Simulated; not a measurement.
# Te2, r2SCAN: a self-consistent calculation at fixed positions

Program: an electronic-structure code (development build), plane waves with its own PAW datasets. The system is an isolated atom, molecule or cluster in a periodic box.

## Input

Lengths are in Å, energies in eV and positions fractional. Keys for the starting density, mixing and convergence are left out.

```yaml
crystal:
  lattice:
    - [11.461925, 0.0, 0.0]
    - [0.0, 9.401103, 0.0]
    - [0.0, 0.0, 11.098502]
  atoms:
    - { symbol: Te, position: [0.868398, 0.052304, 0.962746] }
    - { symbol: Te, position: [0.132297, 0.116112, 0.946544] }
kpoints:
  mp_grid: { grid: [1, 1, 1], shift: [0.0, 0.0, 0.0] }
magnetization:
  spin_polarized: false
scf:
  occupations: { method: fermi_dirac }
  lower_state_search: "off"
hamiltonian:
  pseudopotentials: { kind: paw }
  xc: r2scan
basis:
  ecutwfc: 500
```

## Result

- Free energy: -13986.7345 eV per cell, -6993.3673 eV per atom (its zero depends on the PAW datasets)
- Energy extrapolated to zero smearing: -13986.5958 eV per cell
- Valence electrons: 32
- k-points at the start of the run: 1
- Spin: not polarised

Electrons near each atom are the smooth valence density's integral over a sphere (radii in Å: Te 1.40). The spheres may overlap, only waves up to 11 Å⁻¹ are summed, and the values aren't ionic charges.

| Atom | Electrons |
|---|---|
| Te 1 | 13.81 |
| Te 2 | 13.81 |

Long-wave Fourier components of the smooth valence density, as its integral over the cell times exp(-iG·r), in electrons:

| h k l | d, Å | Re | Im |
|---|---|---|---|
| 1 0 0 | 11.462 | 20.8 | -0.05 |
| 0 0 1 | 11.098 | 29.2 | 8.54 |
| 0 1 0 | 9.401 | 25.3 | -14.8 |
| 1 0 1 | 7.973 | 20.0 | 5.82 |
| 1 0 -1 | 7.973 | 17.9 | -5.29 |
| 1 1 0 | 7.269 | 12.8 | -7.54 |
| 1 -1 0 | 7.269 | 20.0 | 11.7 |
| 0 1 1 | 7.173 | 27.3 | -6.81 |
| 0 1 -1 | 7.173 | 18.9 | -20.1 |
| 1 1 1 | 6.081 | 14.9 | -3.75 |
| 1 1 -1 | 6.081 | 8.91 | -9.48 |
| 1 -1 1 | 6.081 | 15.8 | 16.6 |
| 1 -1 -1 | 6.081 | 20.7 | 5.11 |
| 2 0 0 | 5.731 | -2.20 | 0.01 |

This state isn't known to be the ground state.
